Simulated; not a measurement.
# Cs2Ni2Cl6, r2SCAN: a self-consistent calculation at fixed positions

Program: an electronic-structure code (development build), plane waves with its own PAW datasets. The cell matches entry 1562945 of the Crystallography Open Database, at 0.979 times its volume per atom.

## Input

Lengths are in Å, energies in eV and positions fractional. Keys for the starting density, mixing and convergence are left out.

```yaml
crystal:
  lattice:
    - [3.534366, 6.121701, 0.0]
    - [-3.534366, 6.121701, 0.0]
    - [0.0, 0.0, 5.867192]
  atoms:
    - { symbol: Cs, position: [0.3333, 0.3334, 0.75] }
    - { symbol: Cs, position: [0.6666, 0.6667, 0.25] }
    - { symbol: Ni, position: [0.0, 0.0, 0.0] }
    - { symbol: Ni, position: [0.0, 0.0, 0.5] }
    - { symbol: Cl, position: [0.15432, 0.15432, 0.25] }
    - { symbol: Cl, position: [0.84568, 0.30864, 0.75] }
    - { symbol: Cl, position: [0.69136, 0.15432, 0.25] }
    - { symbol: Cl, position: [0.84568, 0.84568, 0.75] }
    - { symbol: Cl, position: [0.15432, 0.69136, 0.25] }
    - { symbol: Cl, position: [0.30864, 0.84568, 0.75] }
kpoints:
  mp_grid: { grid: [3, 3, 3], shift: [0.0, 0.0, 0.5] }
magnetization:
  spin_polarized: false
scf:
  occupations: { method: methfessel_paxton, width: 0.0479 }
  lower_state_search: "off"
hamiltonian:
  pseudopotentials: { kind: paw }
  xc: r2scan
basis:
  ecutwfc: 500
```

## Result

- Free energy: -29576.8872 eV per cell, -2957.6887 eV per atom (its zero depends on the PAW datasets)
- Energy extrapolated to zero smearing: -29576.8884 eV per cell
- Valence electrons: 96
- k-points at the start of the run: 8
- Spin: not polarised

Electrons near each atom are the smooth valence density's integral over a sphere (radii in Å: Cs 1.40, Ni 1.38, Cl 1.28). The spheres may overlap, only waves up to 11 Å⁻¹ are summed, and the values aren't ionic charges.

| Atom | Electrons |
|---|---|
| Cs 1 | 6.70 |
| Cs 2 | 6.70 |
| Ni 3 | 17.44 |
| Ni 4 | 17.44 |
| Cl 5 | 6.26 |
| Cl 6 | 6.26 |
| Cl 7 | 6.26 |
| Cl 8 | 6.26 |
| Cl 9 | 6.26 |
| Cl 10 | 6.26 |

Long-wave Fourier components of the smooth valence density, as its integral over the cell times exp(-iG·r), in electrons:

| h k l | d, Å | Re | Im |
|---|---|---|---|
| 0 1 0 | 6.122 | 35.7 | 0.00 |
| 1 0 0 | 6.122 | 35.7 | 0.00 |
| 1 1 0 | 6.122 | 35.7 | 0.00 |
| 0 1 1 | 4.236 | 1.48 | 0.00 |
| 0 1 -1 | 4.236 | -1.48 | 0.00 |
| 1 0 1 | 4.236 | 1.48 | 0.00 |
| 1 0 -1 | 4.236 | -1.48 | 0.00 |
| 1 1 1 | 4.236 | -1.48 | 0.00 |
| 1 1 -1 | 4.236 | 1.48 | 0.00 |
| 1 -1 0 | 3.534 | 28.5 | 0.00 |
| 1 2 0 | 3.534 | 28.5 | 0.00 |
| 2 1 0 | 3.534 | 28.5 | 0.00 |
| 0 2 0 | 3.061 | 13.6 | 0.00 |
| 2 0 0 | 3.061 | 13.6 | 0.00 |

This state isn't known to be the ground state.
